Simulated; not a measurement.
# Br5Pb2Sc2, revPBE: a self-consistent calculation at fixed positions

Program: an electronic-structure code (development build), plane waves with its own PAW datasets. The cell is a crystal's, with a point defect. It was generated, and needn't be a real material.

## Input

Lengths are in Å, energies in eV and positions fractional. Keys for the starting density, mixing and convergence are left out.

```yaml
crystal:
  lattice:
    - [11.161249, -0.304926, 0.020979]
    - [-0.152463, 5.690108, 0.019821]
    - [0.010489, 0.019821, 5.48168]
  atoms:
    - { symbol: Br, position: [0.990815, 0.510308, 0.503192] }
    - { symbol: Br, position: [0.482198, 0.473806, 0.501711] }
    - { symbol: Br, position: [0.25118, 0.99926, 0.517326] }
    - { symbol: Br, position: [0.748896, 0.010805, 0.491746] }
    - { symbol: Br, position: [0.773845, 0.48318, 0.992683] }
    - { symbol: Pb, position: [0.26062, 0.487088, 0.497206] }
    - { symbol: Pb, position: [0.767648, 0.501181, 0.520605] }
    - { symbol: Sc, position: [0.997768, 0.9674, 0.022822] }
    - { symbol: Sc, position: [0.486441, 0.988463, 0.982154] }
kpoints:
  mp_grid: { grid: [2, 3, 4], shift: [0.5, 0.0, 0.0] }
magnetization:
  spin_polarized: false
scf:
  occupations: { method: fermi_dirac, width: 0.0915 }
  lower_state_search: "off"
hamiltonian:
  pseudopotentials: { kind: paw }
  xc: revpbe
basis:
  ecutwfc: 420
```

## Result

- Free energy: -42049.4188 eV per cell, -4672.1576 eV per atom (its zero depends on the PAW datasets)
- Energy extrapolated to zero smearing: -42049.1321 eV per cell
- Valence electrons: 85
- k-points at the start of the run: 12
- Spin: not polarised

Electrons near each atom are the smooth valence density's integral over a sphere (radii in Å: Br 1.40, Pb 1.40, Sc 1.40). The spheres may overlap, only waves up to 11 Å⁻¹ are summed, and the values aren't ionic charges.

| Atom | Electrons |
|---|---|
| Br 1 | 6.18 |
| Br 2 | 6.17 |
| Br 3 | 6.07 |
| Br 4 | 6.09 |
| Br 5 | 6.17 |
| Pb 6 | 12.02 |
| Pb 7 | 12.12 |
| Sc 8 | 9.18 |
| Sc 9 | 9.18 |

Long-wave Fourier components of the smooth valence density, as its integral over the cell times exp(-iG·r), in electrons:

| h k l | d, Å | Re | Im |
|---|---|---|---|
| 1 0 0 | 11.149 | 1.53 | 5.32 |
| 0 1 0 | 5.684 | -10.6 | 0.15 |
| 2 0 0 | 5.574 | -10.2 | 9.13 |
| 0 0 1 | 5.481 | -21.0 | 1.68 |
| 1 -1 0 | 5.178 | -1.42 | -7.77 |
| 1 1 0 | 4.956 | -1.61 | -3.10 |
| 1 0 1 | 4.927 | -0.55 | 2.80 |
| 1 0 -1 | 4.911 | 1.20 | 6.59 |
| 2 -1 0 | 4.092 | 20.5 | -7.66 |
| 0 1 1 | 3.960 | 29.2 | 1.66 |
| 0 1 -1 | 3.931 | 28.8 | 4.30 |
| 2 0 1 | 3.917 | 28.6 | -3.45 |
| 2 0 -1 | 3.901 | 29.4 | -0.39 |
| 2 1 0 | 3.876 | 20.5 | -1.36 |

This state isn't known to be the ground state.
